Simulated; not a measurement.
# O4Bi2In2, r2SCAN: a self-consistent calculation at fixed positions

Program: an electronic-structure code (development build), plane waves with its own PAW datasets. The cell is a known structure type with other elements put in, at an estimated volume. It was generated, and needn't be a real material.

## Input

Lengths are in Å, energies in eV and positions fractional. Keys for the starting density, mixing and convergence are left out.

```yaml
crystal:
  lattice:
    - [2.884548, 4.99618, 0.0]
    - [-2.884548, 4.99618, 0.0]
    - [-2.884548, 1.66539, 4.957185]
  atoms:
    - { symbol: O, position: [0.5, 0.5, 0.0] }
    - { symbol: O, position: [0.0, 0.5, 0.0] }
    - { symbol: O, position: [0.5, 0.0, 0.0] }
    - { symbol: O, position: [0.5, 0.0, 0.5] }
    - { symbol: Bi, position: [0.123, 0.754, 0.369] }
    - { symbol: Bi, position: [0.877, 0.246, 0.631] }
    - { symbol: In, position: [0.381, 0.238, 0.143] }
    - { symbol: In, position: [0.619, 0.762, 0.857] }
kpoints:
  mp_grid: { grid: [4, 4, 4], shift: [0.0, 0.0, 0.5] }
magnetization:
  spin_polarized: false
scf:
  occupations: { method: fermi_dirac }
  lower_state_search: "off"
hamiltonian:
  pseudopotentials: { kind: paw }
  xc: r2scan
basis:
  ecutwfc: 500
```

## Result

- Free energy: -38309.0179 eV per cell, -4788.6272 eV per atom (its zero depends on the PAW datasets)
- Energy extrapolated to zero smearing: -38308.9597 eV per cell
- Valence electrons: 80
- k-points at the start of the run: 10
- Spin: not polarised

Electrons near each atom are the smooth valence density's integral over a sphere (radii in Å: O 0.95, Bi 1.40, In 1.40). The spheres may overlap, only waves up to 11 Å⁻¹ are summed, and the values aren't ionic charges.

| Atom | Electrons |
|---|---|
| O 1 | 5.91 |
| O 2 | 5.91 |
| O 3 | 5.91 |
| O 4 | 5.97 |
| Bi 5 | 12.53 |
| Bi 6 | 12.53 |
| In 7 | 13.49 |
| In 8 | 13.49 |

Long-wave Fourier components of the smooth valence density, as its integral over the cell times exp(-iG·r), in electrons:

| h k l | d, Å | Re | Im |
|---|---|---|---|
| 0 0 1 | 4.957 | 8.42 | 0.00 |
| 0 1 1 | 4.736 | -9.82 | 0.00 |
| 1 0 0 | 4.736 | -9.82 | 0.00 |
| 1 1 0 | 4.736 | -9.82 | 0.00 |
| 0 1 0 | 4.147 | 1.89 | 0.00 |
| 1 0 -1 | 4.147 | 1.89 | 0.00 |
| 1 1 1 | 4.147 | 1.89 | 0.00 |
| 0 1 2 | 2.983 | -30.3 | 0.00 |
| 1 1 -1 | 2.983 | -30.3 | 0.00 |
| 1 0 1 | 2.983 | -30.3 | 0.00 |
| 1 2 1 | 2.885 | 29.5 | 0.00 |
| 2 1 0 | 2.885 | 29.5 | 0.00 |
| 1 -1 -1 | 2.885 | 29.5 | 0.00 |
| 0 1 -1 | 2.556 | -7.07 | 0.00 |

This state isn't known to be the ground state.
